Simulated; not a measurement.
# PdLi2O2, r2SCAN with spin-orbit coupling: a self-consistent calculation at fixed positions

Program: an electronic-structure code (development build), plane waves with its own PAW datasets. The cell is strained, with displaced atoms. It was generated, and needn't be a real material.

## Input

Lengths are in Å, energies in eV and positions fractional. Keys for the starting density, mixing and convergence are left out.

```yaml
crystal:
  lattice:
    - [0.02064, 2.902725, -0.002905]
    - [3.678389, 0.025948, -0.008537]
    - [1.860191, 1.468904, -4.611689]
  atoms:
    - { symbol: Pd, position: [0.998817, 0.002642, 0.993368], spin: 1, spin_axis: [0.35875, 0.28329, -0.88941] }
    - { symbol: Li, position: [0.254949, 0.270523, 0.479275] }
    - { symbol: Li, position: [0.741088, 0.745146, 0.524657] }
    - { symbol: O, position: [0.652519, 0.149576, 0.709668] }
    - { symbol: O, position: [0.372026, 0.838399, 0.29531] }
kpoints:
  mp_grid: { grid: [6, 5, 4], shift: [0.5, 0.5, 0.0] }
magnetization:
  noncollinear: true
  spin_orbit: true
scf:
  occupations: { method: fermi_dirac }
hamiltonian:
  pseudopotentials: { kind: paw_fr }
  xc: r2scan
basis:
  ecutwfc: 500
```

## Result

- Free energy: -8527.4480 eV per cell, -1705.4896 eV per atom (its zero depends on the PAW datasets)
- Energy extrapolated to zero smearing: -8527.4480 eV per cell
- Valence electrons: 36
- k-points at the start of the run: 120
- Spin: spinor wavefunctions, with every site's spin moment under 0.01 μB

Electrons near each atom are the smooth valence density's integral over a sphere (radii in Å: Pd 1.40, Li 1.40, O 0.95). The spheres may overlap, only waves up to 11 Å⁻¹ are summed, and the values aren't ionic charges.

| Atom | Electrons |
|---|---|
| Pd 1 | 17.88 |
| Li 2 | 4.45 |
| Li 3 | 4.39 |
| O 4 | 5.84 |
| O 5 | 5.80 |

Long-wave Fourier components of the smooth valence density, as the integral over the cell of the density times exp(-iG·r), in electrons:

| h k l | d, Å | Re | Im |
|---|---|---|---|
| 0 0 1 | 4.606 | 7.22 | 0.70 |
| 0 1 1 | 3.421 | 18.6 | 0.46 |
| 0 1 0 | 3.410 | 17.6 | 0.02 |
| 1 0 1 | 2.770 | 5.69 | 1.00 |
| 1 0 0 | 2.767 | 5.36 | 0.49 |
| 0 1 2 | 2.362 | 3.03 | 0.52 |
| 0 1 -1 | 2.352 | 2.79 | -0.95 |
| 0 0 2 | 2.303 | 6.06 | 0.89 |
| 1 1 1 | 2.294 | 5.00 | 0.53 |
| 1 -1 0 | 2.263 | 5.00 | 1.23 |
| 1 0 2 | 2.111 | 15.1 | 0.06 |
| 1 0 -1 | 2.107 | 14.8 | -0.66 |
| 1 1 2 | 2.057 | 6.34 | 0.64 |
| 1 1 0 | 2.050 | 6.55 | -0.04 |

This state isn't known to be the ground state.
